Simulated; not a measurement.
# Fe2Al4O8, PBE: a self-consistent calculation at fixed positions

Program: an electronic-structure code (development build), plane waves with its own PAW datasets. The cell is strained, with displaced atoms. It was generated, and needn't be a real material.

## Input

Lengths are in Å, energies in eV and positions fractional. Keys for the starting density, mixing and convergence are left out.

```yaml
crystal:
  lattice:
    - [-0.014994, 4.05163, 4.019937]
    - [4.062704, 0.027071, 3.977873]
    - [4.055699, 4.002561, 0.034076]
  atoms:
    - { symbol: Fe, position: [0.124299, 0.125745, 0.142245] }
    - { symbol: Fe, position: [0.851662, 0.913582, 0.846086] }
    - { symbol: Al, position: [0.517983, 0.455356, 0.51106] }
    - { symbol: Al, position: [0.982894, 0.532224, 0.481096] }
    - { symbol: Al, position: [0.527492, 0.545527, 0.95923] }
    - { symbol: Al, position: [0.484003, 0.969692, 0.547906] }
    - { symbol: O, position: [0.286991, 0.284022, 0.237141] }
    - { symbol: O, position: [0.244308, 0.779962, 0.73519] }
    - { symbol: O, position: [0.267174, 0.266416, 0.655969] }
    - { symbol: O, position: [0.726962, 0.302055, 0.713763] }
    - { symbol: O, position: [0.681194, 0.25465, 0.279421] }
    - { symbol: O, position: [0.734475, 0.731119, 0.754383] }
    - { symbol: O, position: [0.238457, 0.676659, 0.297908] }
    - { symbol: O, position: [0.741589, 0.688229, 0.309735] }
kpoints:
  mp_grid: { grid: [4, 4, 4], shift: [0.0, 0.0, 0.5] }
magnetization:
  spin_polarized: false
scf:
  occupations: { method: fermi_dirac }
  lower_state_search: "off"
hamiltonian:
  pseudopotentials: { kind: paw }
  xc: pbe
basis:
  ecutwfc: 420
```

## Result

- Free energy: -15653.5444 eV per cell, -1118.1103 eV per atom (its zero depends on the PAW datasets)
- Energy extrapolated to zero smearing: -15653.3170 eV per cell
- Valence electrons: 92
- k-points at the start of the run: 32
- Spin: not polarised

Electrons near each atom are the smooth valence density's integral over a sphere (radii in Å: Fe 1.40, Al 1.40, O 0.95). The spheres may overlap, only waves up to 11 Å⁻¹ are summed, and the values aren't ionic charges.

| Atom | Electrons |
|---|---|
| Fe 1 | 15.55 |
| Fe 2 | 16.54 |
| Al 3 | 4.74 |
| Al 4 | 5.08 |
| Al 5 | 4.42 |
| Al 6 | 4.54 |
| O 7 | 5.76 |
| O 8 | 5.85 |
| O 9 | 5.93 |
| O 10 | 5.98 |
| O 11 | 5.86 |
| O 12 | 6.05 |
| O 13 | 5.90 |
| O 14 | 5.89 |

Long-wave Fourier components of the smooth valence density, as its integral over the cell times exp(-iG·r), in electrons:

| h k l | d, Å | Re | Im |
|---|---|---|---|
| 1 0 0 | 4.683 | 9.89 | 1.24 |
| 1 1 1 | 4.660 | -11.2 | 0.26 |
| 0 1 0 | 4.617 | 10.9 | -2.82 |
| 0 0 1 | 4.607 | 4.70 | 0.77 |
| 0 1 1 | 4.067 | -1.13 | 5.01 |
| 1 0 1 | 4.013 | -6.00 | 0.98 |
| 1 1 0 | 3.981 | 1.12 | 2.36 |
| 1 -1 0 | 2.864 | 22.5 | -0.88 |
| 2 1 1 | 2.854 | -23.2 | -3.83 |
| 1 1 2 | 2.849 | -23.5 | 0.20 |
| 1 0 -1 | 2.848 | 23.6 | 0.34 |
| 1 2 1 | 2.842 | -23.3 | 1.13 |
| 0 1 -1 | 2.800 | 24.5 | -5.49 |
| 1 -1 -1 | 2.454 | 13.5 | 3.72 |

This state isn't known to be the ground state.
